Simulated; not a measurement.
# Ca4I2P2, a composed functional: a self-consistent calculation at fixed positions

Program: an electronic-structure code (development build), plane waves with its own PAW datasets. The cell is a slab in vacuum. It was generated, and needn't be a real material.

## Input

Lengths are in Å, energies in eV and positions fractional. Keys for the starting density, mixing and convergence are left out.

```yaml
crystal:
  lattice:
    - [4.257349, 0.0, 0.0]
    - [-2.065309, 3.641142, 0.0]
    - [0.0, 0.0, 30.1975337]
  atoms:
    - { symbol: Ca, position: [0.202799, 0.797225, 0.28147994] }
    - { symbol: Ca, position: [0.836773, 0.109255, 0.52253024] }
    - { symbol: Ca, position: [0.532363, 0.464108, 0.43282014] }
    - { symbol: Ca, position: [0.176902, 0.787515, 0.67503703] }
    - { symbol: I, position: [0.850379, 0.127236, 0.35898438] }
    - { symbol: I, position: [0.52491, 0.46602, 0.59978801] }
    - { symbol: P, position: [0.198849, 0.790133, 0.4781218] }
    - { symbol: P, position: [0.868393, 0.131249, 0.71852006] }
kpoints:
  mp_grid: { grid: [5, 5, 1], shift: [0.0, 0.5, 0.0] }
magnetization:
  spin_polarized: false
scf:
  occupations: { method: fermi_dirac }
  lower_state_search: "off"
hamiltonian:
  pseudopotentials: { kind: paw }
  xc: { exchange: rpbe, correlation: pbe }
efield:
  axis: 3
  dipole_correction: true
  amplitude: -0.255
basis:
  ecutwfc: 420
```

## Result

- Free energy: -23853.2457 eV per cell, -2981.6557 eV per atom (its zero depends on the PAW datasets)
- Energy extrapolated to zero smearing: -23853.1205 eV per cell
- Valence electrons: 84
- k-points at the start of the run: 13
- Spin: not polarised

Electrons near each atom are the smooth valence density's integral over a sphere (radii in Å: Ca 1.40, I 1.40, P 1.39). The spheres may overlap, only waves up to 11 Å⁻¹ are summed, and the values aren't ionic charges.

| Atom | Electrons |
|---|---|
| Ca 1 | 8.27 |
| Ca 2 | 8.48 |
| Ca 3 | 8.49 |
| Ca 4 | 8.48 |
| I 5 | 15.16 |
| I 6 | 15.17 |
| P 7 | 4.62 |
| P 8 | 4.16 |

Long-wave Fourier components of the smooth valence density, as the integral over the cell of the density times exp(-iG·r), in electrons:

| h k l | d, Å | Re | Im |
|---|---|---|---|
| 0 0 1 | 30.198 | -55.5 | -2.47 |
| 0 0 2 | 15.099 | 3.19 | 0.42 |
| 0 0 3 | 10.066 | 20.4 | 3.24 |
| 0 0 4 | 7.549 | -9.88 | -3.63 |
| 0 0 5 | 6.040 | -2.53 | 1.62 |
| 0 0 6 | 5.033 | 1.07 | -0.43 |
| 0 0 7 | 4.314 | 1.42 | -1.49 |
| 0 0 8 | 3.775 | 3.97 | 7.34 |
| 1 0 0 | 3.703 | -0.42 | 5.72 |
| 1 0 1 | 3.676 | 7.74 | -15.0 |
| 1 0 -1 | 3.676 | 1.55 | -1.39 |
| 1 -1 0 | 3.647 | 1.37 | 4.44 |
| 0 1 0 | 3.641 | 1.07 | -3.44 |
| 1 -1 1 | 3.621 | 0.51 | 1.96 |

This state isn't known to be the ground state.
